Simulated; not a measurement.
# Pd2Ta, HSE06: a self-consistent calculation at fixed positions

Program: an electronic-structure code (development build), plane waves with its own PAW datasets. The cell is a known structure type with other elements put in, then strained and with its atoms displaced. It was generated, and needn't be a real material.

## Input

Lengths are in Å, energies in eV and positions fractional. Keys for the starting density, mixing and convergence are left out.

```yaml
crystal:
  lattice:
    - [-0.002761, 3.359114, 0.028505]
    - [3.36326, -0.002761, -0.013165]
    - [1.696747, 1.642455, -4.187834]
  atoms:
    - { symbol: Pd, position: [0.317095, 0.319842, 0.343223] }
    - { symbol: Pd, position: [0.711331, 0.672556, 0.649169] }
    - { symbol: Ta, position: [0.080037, 0.041846, 0.025764] }
kpoints:
  mp_grid: { grid: [4, 4, 3], shift: [0, 0, 0] }
magnetization:
  spin_polarized: false
scf:
  occupations: { method: fermi_dirac }
hamiltonian:
  pseudopotentials: { kind: paw }
  xc: hse06
basis:
  ecutwfc: 420
```

## Result

The hybrid ran on the mesh above. Its free energy and density were then corrected to a 6×6×4 mesh, by adding the change that a PBE run showed between the two meshes.

- Free energy: -23884.3183 eV per cell, -7961.4394 eV per atom (its zero depends on the PAW datasets)
- Valence electrons: 49
- k-points at the start of the run: 26
- Spin: not polarised

Electrons near each atom are the smooth valence density's integral over a sphere (radii in Å: Pd 1.40, Ta 1.40). The spheres may overlap, only waves up to 11 Å⁻¹ are summed, and the values aren't ionic charges.

| Atom | Electrons |
|---|---|
| Pd 1 | 17.73 |
| Pd 2 | 17.62 |
| Ta 3 | 11.13 |

Long-wave Fourier components of the smooth valence density, as the integral over the cell of the density times exp(-iG·r), in electrons:

| h k l | d, Å | Re | Im |
|---|---|---|---|
| 0 0 1 | 4.195 | -7.63 | -1.81 |
| 1 0 0 | 3.137 | -1.92 | -2.56 |
| 0 1 1 | 3.130 | -5.39 | -3.39 |
| 0 1 0 | 3.113 | -4.25 | -2.00 |
| 1 0 1 | 3.100 | -8.85 | -3.26 |
| 1 -1 0 | 2.378 | 22.9 | -3.19 |
| 1 1 1 | 2.375 | 21.0 | -4.44 |
| 1 0 -1 | 2.167 | 19.5 | -3.14 |
| 0 1 2 | 2.159 | 19.5 | -0.96 |
| 0 1 -1 | 2.142 | 19.9 | -0.41 |
| 1 0 2 | 2.131 | 18.7 | -3.43 |
| 0 0 2 | 2.098 | -2.08 | -1.48 |
| 1 -1 -1 | 2.085 | -6.74 | 1.17 |
| 1 1 0 | 2.072 | -8.18 | -1.85 |

This state isn't known to be the ground state.
